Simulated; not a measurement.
# Ca4Cu4F15S, a composed functional: a self-consistent calculation at fixed positions

Program: an electronic-structure code (development build), plane waves with its own PAW datasets. The cell is a crystal's, with a point defect. It was generated, and needn't be a real material.

## Input

Lengths are in Å, energies in eV and positions fractional. Keys for the starting density, mixing and convergence are left out.

```yaml
crystal:
  lattice:
    - [-2.713579, 2.744206, 5.159484]
    - [5.311244, -0.094586, -0.011112]
    - [2.524407, 8.157475, -5.218896]
  atoms:
    - { symbol: Ca, position: [0.393424, 0.273038, 0.874315] }
    - { symbol: Ca, position: [0.877116, 0.26407, 0.388397] }
    - { symbol: Ca, position: [0.118657, 0.736595, 0.634631] }
    - { symbol: Ca, position: [0.64787, 0.742406, 0.126495] }
    - { symbol: Cu, position: [0.247314, 0.947429, 0.246814] }
    - { symbol: Cu, position: [0.747023, 0.023091, 0.737134] }
    - { symbol: Cu, position: [0.005858, 0.488192, 0.994976] }
    - { symbol: Cu, position: [0.497764, 0.49455, 0.503399] }
    - { symbol: F, position: [0.052033, 0.304481, 0.776915] }
    - { symbol: F, position: [0.541619, 0.312666, 0.271316] }
    - { symbol: F, position: [0.281728, 0.422565, 0.025736] }
    - { symbol: F, position: [0.769801, 0.443849, 0.518606] }
    - { symbol: F, position: [0.343345, 0.971349, 0.083941] }
    - { symbol: F, position: [0.86773, 0.954053, 0.584458] }
    - { symbol: F, position: [0.104615, 0.805532, 0.850683] }
    - { symbol: F, position: [0.573205, 0.798971, 0.343808] }
    - { symbol: S, position: [0.229569, 0.543698, 0.47523] }
    - { symbol: F, position: [0.697986, 0.554181, 0.971302] }
    - { symbol: F, position: [0.47718, 0.700718, 0.735498] }
    - { symbol: F, position: [0.945957, 0.707179, 0.227627] }
    - { symbol: F, position: [0.382816, 0.189829, 0.654296] }
    - { symbol: F, position: [0.891652, 0.205791, 0.149002] }
    - { symbol: F, position: [0.135698, 0.035339, 0.40512] }
    - { symbol: F, position: [0.640039, 0.040019, 0.901755] }
kpoints:
  mp_grid: { grid: [3, 4, 2], shift: [0.0, 0.5, 0.0] }
magnetization:
  spin_polarized: false
scf:
  occupations: { method: fermi_dirac }
  lower_state_search: "off"
hamiltonian:
  pseudopotentials: { kind: paw }
  xc:
    exchange: { pbe: { weight: 1.0, kappa: 1.069, mu: 0.1767 } }
    correlation: lda
basis:
  ecutwfc: 420
```

## Result

- Free energy: -47016.8182 eV per cell, -1959.0341 eV per atom (its zero depends on the PAW datasets)
- Energy extrapolated to zero smearing: -47016.5592 eV per cell
- Valence electrons: 227
- k-points at the start of the run: 12
- Spin: not polarised

Electrons near each atom are the smooth valence density's integral over a sphere (radii in Å: Ca 1.40, Cu 1.40, F 0.96, S 1.32). The spheres may overlap, only waves up to 11 Å⁻¹ are summed, and the values aren't ionic charges.

| Atom | Electrons |
|---|---|
| Ca 1 | 8.71 |
| Ca 2 | 8.82 |
| Ca 3 | 8.69 |
| Ca 4 | 8.67 |
| Cu 5 | 19.01 |
| Cu 6 | 18.89 |
| Cu 7 | 18.79 |
| Cu 8 | 19.55 |
| F 9 | 6.75 |
| F 10 | 6.73 |
| F 11 | 6.74 |
| F 12 | 6.79 |
| F 13 | 6.76 |
| F 14 | 6.75 |
| F 15 | 6.74 |
| F 16 | 6.71 |
| S 17 | 6.07 |
| F 18 | 6.76 |
| F 19 | 6.76 |
| F 20 | 6.80 |
| F 21 | 6.74 |
| F 22 | 6.74 |
| F 23 | 6.70 |
| F 24 | 6.74 |

Long-wave Fourier components of the smooth valence density, as its integral over the cell times exp(-iG·r), in electrons:

| h k l | d, Å | Re | Im |
|---|---|---|---|
| 0 0 1 | 9.684 | 0.90 | 1.96 |
| 1 0 0 | 5.795 | -1.40 | 1.14 |
| 1 0 -1 | 5.168 | 28.5 | -2.87 |
| 0 0 2 | 4.842 | 0.38 | -1.22 |
| 1 0 1 | 4.798 | 1.47 | -4.73 |
| 1 -1 -1 | 4.731 | 3.40 | -0.91 |
| 0 1 0 | 4.714 | -0.75 | -0.40 |
| 1 -1 0 | 4.712 | -1.86 | -1.89 |
| 0 1 1 | 4.582 | 4.82 | -0.32 |
| 0 1 -1 | 3.962 | -10.1 | 0.06 |
| 1 -1 -2 | 3.903 | 8.76 | 2.64 |
| 1 0 -2 | 3.880 | -1.24 | 3.45 |
| 1 -1 1 | 3.871 | -54.4 | 2.39 |
| 0 1 2 | 3.737 | -52.4 | -12.5 |

This state isn't known to be the ground state.
